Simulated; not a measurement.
# InNSc3, a composed functional: a self-consistent calculation at fixed positions

Program: an electronic-structure code (development build), plane waves with its own PAW datasets. The cell is a known structure type with other elements put in, then strained and with its atoms displaced. It was generated, and needn't be a real material.

## Input

Lengths are in Å, energies in eV and positions fractional. Keys for the starting density, mixing and convergence are left out.

```yaml
crystal:
  lattice:
    - [4.492635, -0.06629, 0.046591]
    - [-0.06629, 4.496514, 0.035034]
    - [0.046591, 0.035034, 4.427796]
  atoms:
    - { symbol: In, position: [0.99741, 0.97913, 0.032495] }
    - { symbol: "N", position: [0.519083, 0.528651, 0.507729] }
    - { symbol: Sc, position: [0.511232, 0.467166, 0.999146] }
    - { symbol: Sc, position: [0.004702, 0.488108, 0.507016] }
    - { symbol: Sc, position: [0.476202, 0.9709, 0.509292] }
kpoints:
  mp_grid: { grid: [4, 4, 4], shift: [0.0, 0.0, 0.5] }
magnetization:
  spin_polarized: false
scf:
  occupations: { method: fermi_dirac }
  lower_state_search: "off"
hamiltonian:
  pseudopotentials: { kind: paw }
  xc: { exchange: { pbe: 0.12, b88: 0.88 }, correlation: lda }
basis:
  ecutwfc: 420
```

## Result

- Free energy: -12554.0804 eV per cell, -2510.8161 eV per atom (its zero depends on the PAW datasets)
- Energy extrapolated to zero smearing: -12554.0345 eV per cell
- Valence electrons: 51
- k-points at the start of the run: 32
- Spin: not polarised

Electrons near each atom are the smooth valence density's integral over a sphere (radii in Å: In 1.40, N 1.02, Sc 1.40). The spheres may overlap, only waves up to 11 Å⁻¹ are summed, and the values aren't ionic charges.

| Atom | Electrons |
|---|---|
| In 1 | 11.72 |
| N 2 | 4.99 |
| Sc 3 | 9.72 |
| Sc 4 | 9.71 |
| Sc 5 | 9.82 |

Long-wave Fourier components of the smooth valence density, as its integral over the cell times exp(-iG·r), in electrons:

| h k l | d, Å | Re | Im |
|---|---|---|---|
| 0 1 0 | 4.495 | -2.51 | 1.28 |
| 1 0 0 | 4.490 | -2.41 | -0.23 |
| 0 0 1 | 4.427 | -2.73 | -0.93 |
| 1 -1 0 | 3.225 | 4.81 | -1.60 |
| 1 0 1 | 3.186 | 4.85 | -0.59 |
| 0 1 1 | 3.180 | 5.11 | -3.48 |
| 1 1 0 | 3.131 | 5.01 | -1.50 |
| 0 1 -1 | 3.129 | 4.75 | -0.01 |
| 1 0 -1 | 3.119 | 4.63 | 3.22 |
| 1 -1 1 | 2.611 | 19.7 | -4.96 |
| 1 -1 -1 | 2.602 | 20.0 | -1.53 |
| 1 1 1 | 2.588 | 20.0 | 3.01 |
| 1 1 -1 | 2.525 | 18.8 | 6.21 |
| 0 2 0 | 2.247 | 21.3 | 4.82 |

This state isn't known to be the ground state.
